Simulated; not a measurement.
# O6Tb2H6, PBE: a self-consistent calculation at fixed positions

Program: an electronic-structure code (development build), plane waves with its own PAW datasets. The cell is a slab in vacuum. It was generated, and needn't be a real material.

## Input

Lengths are in Å, energies in eV and positions fractional. Keys for the starting density, mixing and convergence are left out.

```yaml
crystal:
  lattice:
    - [6.189271, 0.0, 0.0]
    - [-3.211258, -5.702323, 0.0]
    - [0.0, 0.0, 14.497885]
  atoms:
    - { symbol: O, position: [0.931911, 0.330293, 0.186397] }
    - { symbol: O, position: [0.311111, 0.39086, 0.060185] }
    - { symbol: O, position: [0.412398, 0.097663, 0.187288] }
    - { symbol: O, position: [0.076033, 0.685816, 0.065173] }
    - { symbol: O, position: [0.69722, 0.611438, 0.181892] }
    - { symbol: O, position: [0.618704, 0.929958, 0.055739] }
    - { symbol: Tb, position: [0.339085, 0.682335, 0.181697] }
    - { symbol: Tb, position: [0.680568, 0.342653, 0.062781] }
    - { symbol: H, position: [0.874116, 0.143181, 0.180941] }
    - { symbol: H, position: [0.147817, 0.286404, 0.062455] }
    - { symbol: H, position: [0.285178, 0.133011, 0.17952] }
    - { symbol: H, position: [0.139181, 0.857849, 0.057762] }
    - { symbol: H, position: [0.867069, 0.736006, 0.184713] }
    - { symbol: H, position: [0.721449, 0.882943, 0.064093] }
kpoints:
  mp_grid: { grid: [4, 3, 1], shift: [0.0, 0.0, 0.0] }
magnetization:
  spin_polarized: false
scf:
  occupations: { method: fermi_dirac }
  lower_state_search: "off"
hamiltonian:
  pseudopotentials: { kind: paw }
  xc: pbe
basis:
  ecutwfc: 420
```

## Result

- Free energy: -23381.8007 eV per cell, -1670.1286 eV per atom (its zero depends on the PAW datasets)
- Energy extrapolated to zero smearing: -23380.9835 eV per cell
- Valence electrons: 80
- k-points at the start of the run: 7
- Spin: not polarised

Electrons near each atom are the smooth valence density's integral over a sphere (radii in Å: O 0.95, Tb 1.40, H 0.66). The spheres may overlap, only waves up to 11 Å⁻¹ are summed, and the values aren't ionic charges.

| Atom | Electrons |
|---|---|
| O 1 | 5.67 |
| O 2 | 5.84 |
| O 3 | 5.81 |
| O 4 | 5.78 |
| O 5 | 5.78 |
| O 6 | 5.91 |
| Tb 7 | 16.67 |
| Tb 8 | 16.69 |
| H 9 | 0.79 |
| H 10 | 1.25 |
| H 11 | 1.17 |
| H 12 | 0.97 |
| H 13 | 1.07 |
| H 14 | 1.47 |

Long-wave Fourier components of the smooth valence density, as its integral over the cell times exp(-iG·r), in electrons:

| h k l | d, Å | Re | Im |
|---|---|---|---|
| 0 0 1 | 14.498 | 52.3 | -50.6 |
| 0 0 2 | 7.249 | 1.72 | -53.4 |
| 0 1 0 | 5.702 | -17.5 | 0.59 |
| 1 -1 0 | 5.486 | -18.8 | -0.55 |
| 1 0 0 | 5.393 | -16.1 | 1.57 |
| 0 1 1 | 5.307 | -7.03 | 7.27 |
| 0 1 -1 | 5.307 | -16.5 | -14.6 |
| 1 -1 1 | 5.131 | -8.70 | 8.27 |
| 1 -1 -1 | 5.131 | -15.2 | -16.2 |
| 1 0 1 | 5.055 | -13.7 | 15.8 |
| 1 0 -1 | 5.055 | -6.79 | -5.18 |
| 0 0 3 | 4.833 | -18.6 | -20.5 |
| 0 1 2 | 4.482 | 0.14 | 1.65 |
| 0 1 -2 | 4.482 | -2.13 | -22.9 |

This state isn't known to be the ground state.
